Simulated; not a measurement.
# Mg2Mo2N4, a composed functional: a self-consistent calculation at fixed positions

Program: an electronic-structure code (development build), plane waves with its own PAW datasets. The cell is a slab in vacuum. It was generated, and needn't be a real material.

## Input

Lengths are in Å, energies in eV and positions fractional. Keys for the starting density, mixing and convergence are left out.

```yaml
crystal:
  lattice:
    - [10.776811, 0.0, 0.0]
    - [0.002917, 5.169581, 0.0]
    - [0.0, 0.0, 17.12428981]
  atoms:
    - { symbol: Mg, position: [0.004778, 0.233008, 0.49711746] }
    - { symbol: Mg, position: [0.510899, 0.243097, 0.49939434] }
    - { symbol: Mo, position: [0.746774, 0.562633, 0.49973912] }
    - { symbol: Mo, position: [0.254232, 0.907248, 0.49637095] }
    - { symbol: "N", position: [0.139022, 0.585229, 0.50362905] }
    - { symbol: "N", position: [0.639313, 0.910238, 0.49725035] }
    - { symbol: "N", position: [0.361223, 0.577795, 0.49738324] }
    - { symbol: "N", position: [0.863956, 0.908109, 0.49906242] }
kpoints:
  mp_grid: { grid: [2, 4, 1], shift: [0.0, 0.5, 0.0] }
magnetization:
  spin_polarized: false
scf:
  occupations: { method: fermi_dirac }
  lower_state_search: "off"
hamiltonian:
  pseudopotentials: { kind: paw }
  xc: { exchange: { slater: 0.36, pbe: 0.64 }, correlation: pbe }
efield:
  axis: 3
  dipole_correction: true
basis:
  ecutwfc: 420
```

## Result

- Free energy: -15111.2376 eV per cell, -1888.9047 eV per atom (its zero depends on the PAW datasets)
- Energy extrapolated to zero smearing: -15111.0001 eV per cell
- Valence electrons: 68
- k-points at the start of the run: 4
- Spin: not polarised

Electrons near each atom are the smooth valence density's integral over a sphere (radii in Å: Mg 1.40, Mo 1.40, N 1.02). The spheres may overlap, only waves up to 11 Å⁻¹ are summed, and the values aren't ionic charges.

| Atom | Electrons |
|---|---|
| Mg 1 | 8.74 |
| Mg 2 | 8.79 |
| Mo 3 | 12.20 |
| Mo 4 | 12.33 |
| N 5 | 4.39 |
| N 6 | 4.38 |
| N 7 | 4.40 |
| N 8 | 4.34 |

Long-wave Fourier components of the smooth valence density, as its integral over the cell times exp(-iG·r), in electrons:

| h k l | d, Å | Re | Im |
|---|---|---|---|
| 0 0 1 | 17.124 | -66.8 | -0.63 |
| 1 0 0 | 10.777 | -0.53 | 0.34 |
| 1 0 1 | 9.121 | 0.37 | -0.31 |
| 1 0 -1 | 9.121 | 0.68 | -0.38 |
| 0 0 2 | 8.562 | 63.4 | 1.19 |
| 1 0 2 | 6.704 | -0.21 | 0.28 |
| 1 0 -2 | 6.704 | -0.78 | 0.42 |
| 0 0 3 | 5.708 | -58.4 | -1.64 |
| 2 0 0 | 5.388 | -8.45 | -1.55 |
| 0 1 0 | 5.170 | 0.01 | 3.17 |
| 2 0 1 | 5.140 | 8.24 | 1.63 |
| 2 0 -1 | 5.140 | 8.01 | 1.44 |
| 1 0 3 | 5.044 | 0.08 | -0.27 |
| 1 0 -3 | 5.044 | 0.84 | -0.44 |

This state isn't known to be the ground state.
